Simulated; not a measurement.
# KAs, r2SCAN: a self-consistent calculation at fixed positions

Program: an electronic-structure code (development build), plane waves with its own PAW datasets. The cell is a known structure type with other elements put in, at an estimated volume. It was generated, and needn't be a real material.

## Input

Lengths are in Å, energies in eV and positions fractional. Keys for the starting density, mixing and convergence are left out.

```yaml
crystal:
  lattice:
    - [0.0, 3.121985, 3.121985]
    - [3.121985, 0.0, 3.121985]
    - [3.121985, 3.121985, 0.0]
  atoms:
    - { symbol: K, position: [0.0, 0.0, 0.0] }
    - { symbol: As, position: [0.5, 0.5, 0.5] }
kpoints:
  mp_grid: { grid: [5, 5, 5], shift: [0.0, 0.0, 0.0] }
magnetization:
  spin_polarized: false
scf:
  occupations: { method: cold, width: 0.204 }
  lower_state_search: "off"
hamiltonian:
  pseudopotentials: { kind: paw }
  xc: r2scan
basis:
  ecutwfc: 500
```

## Result

- Free energy: -6405.8709 eV per cell, -3202.9354 eV per atom (its zero depends on the PAW datasets)
- Energy extrapolated to zero smearing: -6405.8644 eV per cell
- Valence electrons: 24
- k-points at the start of the run: 10
- Spin: not polarised

Electrons near each atom are the smooth valence density's integral over a sphere (radii in Å: K 1.40, As 1.40). The spheres may overlap, only waves up to 11 Å⁻¹ are summed, and the values aren't ionic charges.

| Atom | Electrons |
|---|---|
| K 1 | 7.93 |
| As 2 | 13.75 |

Long-wave Fourier components of the smooth valence density, as the integral over the cell of the density times exp(-iG·r), in electrons:

| h k l | d, Å | Re | Im |
|---|---|---|---|
| 0 0 1 | 3.605 | -5.34 | 0.00 |
| 0 1 0 | 3.605 | -5.34 | 0.00 |
| 1 0 0 | 3.605 | -5.34 | 0.00 |
| 1 1 1 | 3.605 | -5.34 | 0.00 |
| 0 1 1 | 3.122 | 15.5 | 0.00 |
| 1 0 1 | 3.122 | 15.5 | 0.00 |
| 1 1 0 | 3.122 | 15.5 | 0.00 |
| 0 1 -1 | 2.208 | 11.3 | 0.00 |
| 1 0 -1 | 2.208 | 11.3 | 0.00 |
| 1 1 2 | 2.208 | 11.3 | 0.00 |
| 1 -1 0 | 2.208 | 11.3 | 0.00 |
| 1 2 1 | 2.208 | 11.3 | 0.00 |
| 2 1 1 | 2.208 | 11.3 | 0.00 |
| 0 1 2 | 1.883 | -4.08 | 0.00 |

This state isn't known to be the ground state.
